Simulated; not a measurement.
# In10Yb2Rh2, PBE: a self-consistent calculation at fixed positions

Program: an electronic-structure code (development build), plane waves with its own PAW datasets. The cell is a slab in vacuum. It was generated, and needn't be a real material.

## Input

Lengths are in Å, energies in eV and positions fractional. Keys for the starting density, mixing and convergence are left out.

```yaml
crystal:
  lattice:
    - [7.322958, 0.0, 0.0]
    - [-0.026028, 4.499349, 0.0]
    - [0.0, 0.0, 20.604681]
  atoms:
    - { symbol: In, position: [0.004535, 0.504597, 0.051162] }
    - { symbol: In, position: [0.002951, 0.518753, 0.266204] }
    - { symbol: Yb, position: [0.002937, 0.970314, 0.161318] }
    - { symbol: Yb, position: [0.008763, 0.022373, 0.384105] }
    - { symbol: Rh, position: [0.488025, 0.004196, 0.158431] }
    - { symbol: Rh, position: [0.488525, 0.957054, 0.38651] }
    - { symbol: In, position: [0.312601, 0.541734, 0.166292] }
    - { symbol: In, position: [0.305105, 0.513285, 0.390285] }
    - { symbol: In, position: [0.311861, 0.976339, 0.063165] }
    - { symbol: In, position: [0.321993, 0.004629, 0.267747] }
    - { symbol: In, position: [0.689834, 0.485659, 0.164749] }
    - { symbol: In, position: [0.721379, 0.505776, 0.384439] }
    - { symbol: In, position: [0.732193, 0.992185, 0.056062] }
    - { symbol: In, position: [0.696985, 0.991744, 0.275333] }
kpoints:
  mp_grid: { grid: [3, 4, 1], shift: [0.5, 0.5, 0.0] }
magnetization:
  spin_polarized: false
scf:
  occupations: { method: fermi_dirac }
  lower_state_search: "off"
hamiltonian:
  pseudopotentials: { kind: paw }
  xc: pbe
basis:
  ecutwfc: 420
```

## Result

- Free energy: -96373.9069 eV per cell, -6883.8505 eV per atom (its zero depends on the PAW datasets)
- Energy extrapolated to zero smearing: -96373.7310 eV per cell
- Valence electrons: 212
- k-points at the start of the run: 6
- Spin: not polarised

Electrons near each atom are the smooth valence density's integral over a sphere (radii in Å: In 1.40, Yb 1.40, Rh 1.40). The spheres may overlap, only waves up to 11 Å⁻¹ are summed, and the values aren't ionic charges.

| Atom | Electrons |
|---|---|
| In 1 | 11.44 |
| In 2 | 11.55 |
| Yb 3 | 22.19 |
| Yb 4 | 22.04 |
| Rh 5 | 16.72 |
| Rh 6 | 16.30 |
| In 7 | 11.76 |
| In 8 | 11.62 |
| In 9 | 11.65 |
| In 10 | 11.64 |
| In 11 | 11.62 |
| In 12 | 11.53 |
| In 13 | 11.49 |
| In 14 | 11.57 |

Long-wave Fourier components of the smooth valence density, as its integral over the cell times exp(-iG·r), in electrons:

| h k l | d, Å | Re | Im |
|---|---|---|---|
| 0 0 1 | 20.605 | 16.0 | -151 |
| 0 0 2 | 10.302 | -27.9 | -8.76 |
| 1 0 0 | 7.323 | 6.82 | -2.58 |
| 1 0 1 | 6.900 | 2.26 | -2.14 |
| 1 0 -1 | 6.900 | 6.78 | 4.05 |
| 0 0 3 | 6.868 | 1.90 | -53.7 |
| 1 0 2 | 5.969 | 1.22 | 0.34 |
| 1 0 -2 | 5.969 | 3.19 | 1.11 |
| 0 0 4 | 5.151 | -55.3 | 14.2 |
| 1 0 3 | 5.010 | 5.24 | 3.17 |
| 1 0 -3 | 5.010 | 8.82 | 4.99 |
| 0 1 0 | 4.499 | 46.5 | 10.7 |
| 0 1 1 | 4.396 | 13.4 | -30.9 |
| 0 1 -1 | 4.396 | -2.10 | 36.6 |

This state isn't known to be the ground state.
